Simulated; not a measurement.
# Ti2Cl2O2, r2SCAN: a self-consistent calculation at fixed positions

Program: an electronic-structure code (development build), plane waves with its own PAW datasets. The cell is strained, with displaced atoms. It was generated, and needn't be a real material.

## Input

Lengths are in Å, energies in eV and positions fractional. Keys for the starting density, mixing and convergence are left out.

```yaml
crystal:
  lattice:
    - [3.898465, 0.029231, 0.046425]
    - [0.026069, 3.434344, -0.025714]
    - [0.098363, -0.061091, 8.485443]
  atoms:
    - { symbol: Ti, position: [0.999748, 0.469783, 0.114864] }
    - { symbol: Ti, position: [0.514782, 0.96562, 0.87851] }
    - { symbol: Cl, position: [0.978915, 0.003423, 0.296555] }
    - { symbol: Cl, position: [0.426839, 0.495431, 0.708951] }
    - { symbol: O, position: [0.964312, 0.986713, 0.946745] }
    - { symbol: O, position: [0.487613, 0.542867, 0.053872] }
kpoints:
  mp_grid: { grid: [5, 5, 2], shift: [0.5, 0.5, 0.0] }
magnetization:
  spin_polarized: true
scf:
  occupations: { method: fermi_dirac }
hamiltonian:
  pseudopotentials: { kind: paw }
  xc: r2scan
basis:
  ecutwfc: 500
```

## Result

- Free energy: -8322.6613 eV per cell, -1387.1102 eV per atom (its zero depends on the PAW datasets)
- Energy extrapolated to zero smearing: -8322.6497 eV per cell
- Valence electrons: 50
- k-points at the start of the run: 26
- Spin: collinear
- Total spin moment of the cell: about 2.0 μB

Electrons near each atom are the smooth valence density's integral over a sphere (radii in Å: Ti 1.40, Cl 1.28, O 0.95). The spheres may overlap, only waves up to 11 Å⁻¹ are summed, and the values aren't ionic charges. The spin moments are the program's own, from other spheres that don't overlap.

| Atom | Electrons | Spin moment, μB |
|---|---|---|
| Ti 1 | 11.20 | 0.71 |
| Ti 2 | 11.44 | 0.63 |
| Cl 3 | 6.35 | 0.01 |
| Cl 4 | 6.39 | 0.01 |
| O 5 | 5.77 | -0.02 |
| O 6 | 5.74 | -0.03 |

Long-wave Fourier components of the smooth valence density, as its integral over the cell times exp(-iG·r), in electrons:

| h k l | d, Å | Re | Im |
|---|---|---|---|
| 0 0 1 | 8.483 | 23.7 | 0.36 |
| 0 0 2 | 4.242 | 1.31 | 0.34 |
| 1 0 0 | 3.897 | 0.35 | 0.10 |
| 1 0 1 | 3.574 | 1.29 | -14.1 |
| 1 0 -1 | 3.510 | -1.43 | 16.9 |
| 0 1 0 | 3.434 | 0.14 | 1.73 |
| 0 1 -1 | 3.200 | 1.56 | -3.88 |
| 0 1 1 | 3.167 | -1.95 | 7.32 |
| 1 0 2 | 2.904 | -2.04 | -3.89 |
| 1 0 -2 | 2.837 | 2.73 | 6.78 |
| 0 0 3 | 2.828 | 0.81 | -0.78 |
| 0 1 -2 | 2.689 | 1.83 | -19.8 |
| 0 1 2 | 2.650 | -2.43 | 21.8 |
| 1 1 0 | 2.596 | 0.38 | 0.02 |

This state isn't known to be the ground state.
